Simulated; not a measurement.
# Cs, PBE: a self-consistent calculation at fixed positions

Program: an electronic-structure code (development build), plane waves with its own PAW datasets. The system is an isolated atom, molecule or cluster in a periodic box.

## Input

Lengths are in Å, energies in eV and positions fractional. Keys for the starting density, mixing and convergence are left out.

```yaml
crystal:
  lattice:
    - [8.649252, 0.0, 0.0]
    - [0.0, 5.610453, 0.0]
    - [0.0, 0.0, 9.275272]
  atoms:
    - { symbol: Cs, position: [0.417121, 0.223689, 0.120271] }
kpoints:
  mp_grid: { grid: [1, 1, 1], shift: [0.0, 0.0, 0.0] }
magnetization:
  spin_polarized: false
scf:
  occupations: { method: fermi_dirac }
  lower_state_search: "off"
hamiltonian:
  pseudopotentials: { kind: paw }
  xc: pbe
basis:
  ecutwfc: 420
```

## Result

- Free energy: -5670.7360 eV per cell, -5670.7360 eV per atom (its zero depends on the PAW datasets)
- Energy extrapolated to zero smearing: -5670.6667 eV per cell
- Valence electrons: 9
- k-points at the start of the run: 1
- Spin: not polarised

Electrons near each atom are the smooth valence density's integral over a sphere (radii in Å: Cs 1.40). The spheres may overlap, only waves up to 11 Å⁻¹ are summed, and the values aren't ionic charges.

| Atom | Electrons |
|---|---|
| Cs 1 | 6.65 |

Long-wave Fourier components of the smooth valence density, as its integral over the cell times exp(-iG·r), in electrons:

| h k l | d, Å | Re | Im |
|---|---|---|---|
| 0 0 1 | 9.275 | 5.61 | -5.28 |
| 1 0 0 | 8.649 | -6.52 | -3.74 |
| 1 0 1 | 6.326 | -6.47 | 1.55 |
| 1 0 -1 | 6.326 | -1.93 | -6.36 |
| 0 1 0 | 5.611 | 0.99 | -5.91 |
| 0 1 1 | 4.801 | -3.03 | -4.52 |
| 0 1 -1 | 4.801 | 4.33 | -3.29 |
| 1 1 0 | 4.707 | -3.39 | 4.14 |
| 1 -1 0 | 4.707 | 1.86 | -5.02 |
| 0 0 2 | 4.638 | 0.32 | -5.44 |
| 2 0 0 | 4.325 | 2.58 | 4.40 |
| 1 1 1 | 4.197 | 0.34 | 4.84 |
| 1 1 -1 | 4.197 | -4.82 | 0.62 |
| 1 -1 1 | 4.197 | -1.89 | -4.47 |

This state isn't known to be the ground state.
